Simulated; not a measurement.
# F4S4Hg6, a composed functional: a self-consistent calculation at fixed positions

Program: an electronic-structure code (development build), plane waves with its own PAW datasets. The cell is disordered. It was generated, and needn't be a real material.

## Input

Lengths are in Å, energies in eV and positions fractional. Keys for the starting density, mixing and convergence are left out.

```yaml
crystal:
  lattice:
    - [6.308712, -0.033151, -1.845647]
    - [1.293988, 5.626182, -0.604466]
    - [0.405935, -2.027698, 7.741477]
  atoms:
    - { symbol: F, position: [0.157141, 0.312225, 0.685186] }
    - { symbol: F, position: [0.880701, 0.414521, 0.530694] }
    - { symbol: F, position: [0.540802, 0.211468, 0.626058] }
    - { symbol: F, position: [0.514791, 0.238024, 0.382318] }
    - { symbol: S, position: [0.423627, 0.946556, 0.7366] }
    - { symbol: S, position: [0.555078, 0.483832, 0.912136] }
    - { symbol: S, position: [0.381081, 0.530704, 0.19483] }
    - { symbol: S, position: [0.140866, 0.403782, 0.368145] }
    - { symbol: Hg, position: [0.348334, 0.97327, 0.086142] }
    - { symbol: Hg, position: [0.700559, 0.803488, 0.420421] }
    - { symbol: Hg, position: [0.772349, 0.184625, 0.172269] }
    - { symbol: Hg, position: [0.1224, 0.935959, 0.413343] }
    - { symbol: Hg, position: [0.007732, 0.374472, 0.965694] }
    - { symbol: Hg, position: [0.881792, 0.818326, 0.811783] }
kpoints:
  mp_grid: { grid: [3, 4, 3], shift: [0.0, 0.0, 0.5] }
magnetization:
  spin_polarized: false
scf:
  occupations: { method: fermi_dirac }
  lower_state_search: "off"
hamiltonian:
  pseudopotentials: { kind: paw }
  xc: { exchange: r2scan, correlation: pbesol }
basis:
  ecutwfc: 500
```

## Result

- Free energy: -89918.9284 eV per cell, -6422.7806 eV per atom (its zero depends on the PAW datasets)
- Energy extrapolated to zero smearing: -89918.8255 eV per cell
- Valence electrons: 172
- k-points at the start of the run: 19
- Spin: not polarised

Electrons near each atom are the smooth valence density's integral over a sphere (radii in Å: F 0.96, S 1.32, Hg 1.40). The spheres may overlap, only waves up to 11 Å⁻¹ are summed, and the values aren't ionic charges.

| Atom | Electrons |
|---|---|
| F 1 | 6.62 |
| F 2 | 6.64 |
| F 3 | 6.59 |
| F 4 | 6.65 |
| S 5 | 4.90 |
| S 6 | 4.93 |
| S 7 | 5.11 |
| S 8 | 4.96 |
| Hg 9 | 18.41 |
| Hg 10 | 18.36 |
| Hg 11 | 18.43 |
| Hg 12 | 18.39 |
| Hg 13 | 18.38 |
| Hg 14 | 18.41 |

Long-wave Fourier components of the smooth valence density, as its integral over the cell times exp(-iG·r), in electrons:

| h k l | d, Å | Re | Im |
|---|---|---|---|
| 0 0 1 | 7.460 | 0.45 | -15.9 |
| 1 0 0 | 6.307 | 16.2 | 12.3 |
| 0 1 0 | 5.382 | 25.1 | -9.68 |
| 1 0 -1 | 5.232 | 6.66 | -18.5 |
| 0 1 -1 | 5.152 | 1.05 | 1.29 |
| 1 1 -1 | 4.678 | 10.5 | 10.6 |
| 1 1 0 | 4.511 | -16.2 | -6.24 |
| 1 0 1 | 4.486 | 3.40 | 7.19 |
| 0 1 1 | 3.854 | -13.2 | -25.6 |
| 1 -1 0 | 3.774 | -6.65 | -5.31 |
| 0 0 2 | 3.730 | 13.3 | 13.5 |
| 0 1 -2 | 3.610 | 25.8 | 1.61 |
| 1 1 -2 | 3.576 | -2.16 | -21.6 |
| 1 -1 1 | 3.537 | -19.3 | 26.3 |

This state isn't known to be the ground state.
